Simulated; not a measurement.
# NaPb3, HSE06: a self-consistent calculation at fixed positions

Program: an electronic-structure code (development build), plane waves with its own PAW datasets. The cell matches entry 1539524 of the Crystallography Open Database, at 0.984 times its volume per atom.

## Input

Lengths are in Å, energies in eV and positions fractional. Keys for the starting density, mixing and convergence are left out.

```yaml
crystal:
  lattice:
    - [4.857463, 0.0, 0.0]
    - [0.0, 4.857463, 0.0]
    - [0.0, 0.0, 4.857463]
  atoms:
    - { symbol: Na, position: [0.0, 0.0, 0.0] }
    - { symbol: Pb, position: [0.0, 0.5, 0.5] }
    - { symbol: Pb, position: [0.5, 0.0, 0.5] }
    - { symbol: Pb, position: [0.5, 0.5, 0.0] }
kpoints:
  mp_grid: { grid: [2, 2, 2], shift: [0, 0, 0] }
magnetization:
  spin_polarized: false
scf:
  occupations: { method: cold, width: 0.2001 }
hamiltonian:
  pseudopotentials: { kind: paw }
  xc: hse06
basis:
  ecutwfc: 420
```

## Result

The hybrid ran on the mesh above. Its free energy and density were then corrected to a 4×4×4 mesh, by adding the change that a PBE run showed between the two meshes.

- Free energy: -37216.9687 eV per cell, -9304.2422 eV per atom (its zero depends on the PAW datasets)
- Valence electrons: 51
- k-points at the start of the run: 4
- Spin: not polarised

Electrons near each atom are the smooth valence density's integral over a sphere (radii in Å: Na 1.40, Pb 1.40). The spheres may overlap, only waves up to 11 Å⁻¹ are summed, and the values aren't ionic charges.

| Atom | Electrons |
|---|---|
| Na 1 | 8.29 |
| Pb 2 | 11.98 |
| Pb 3 | 11.98 |
| Pb 4 | 11.98 |

Long-wave Fourier components of the smooth valence density, as its integral over the cell times exp(-iG·r), in electrons:

| h k l | d, Å | Re | Im |
|---|---|---|---|
| 0 0 1 | 4.857 | -3.01 | 0.00 |
| 0 1 0 | 4.857 | -3.01 | 0.00 |
| 1 0 0 | 4.857 | -3.01 | 0.00 |
| 0 1 1 | 3.435 | -1.48 | 0.00 |
| 0 1 -1 | 3.435 | -1.48 | 0.00 |
| 1 0 1 | 3.435 | -1.48 | 0.00 |
| 1 0 -1 | 3.435 | -1.48 | 0.00 |
| 1 1 0 | 3.435 | -1.48 | 0.00 |
| 1 -1 0 | 3.435 | -1.48 | 0.00 |
| 1 1 1 | 2.804 | 27.2 | 0.00 |
| 1 1 -1 | 2.804 | 27.2 | 0.00 |
| 1 -1 1 | 2.804 | 27.2 | 0.00 |
| 1 -1 -1 | 2.804 | 27.2 | 0.00 |
| 0 0 2 | 2.429 | 23.3 | 0.00 |

This state isn't known to be the ground state.
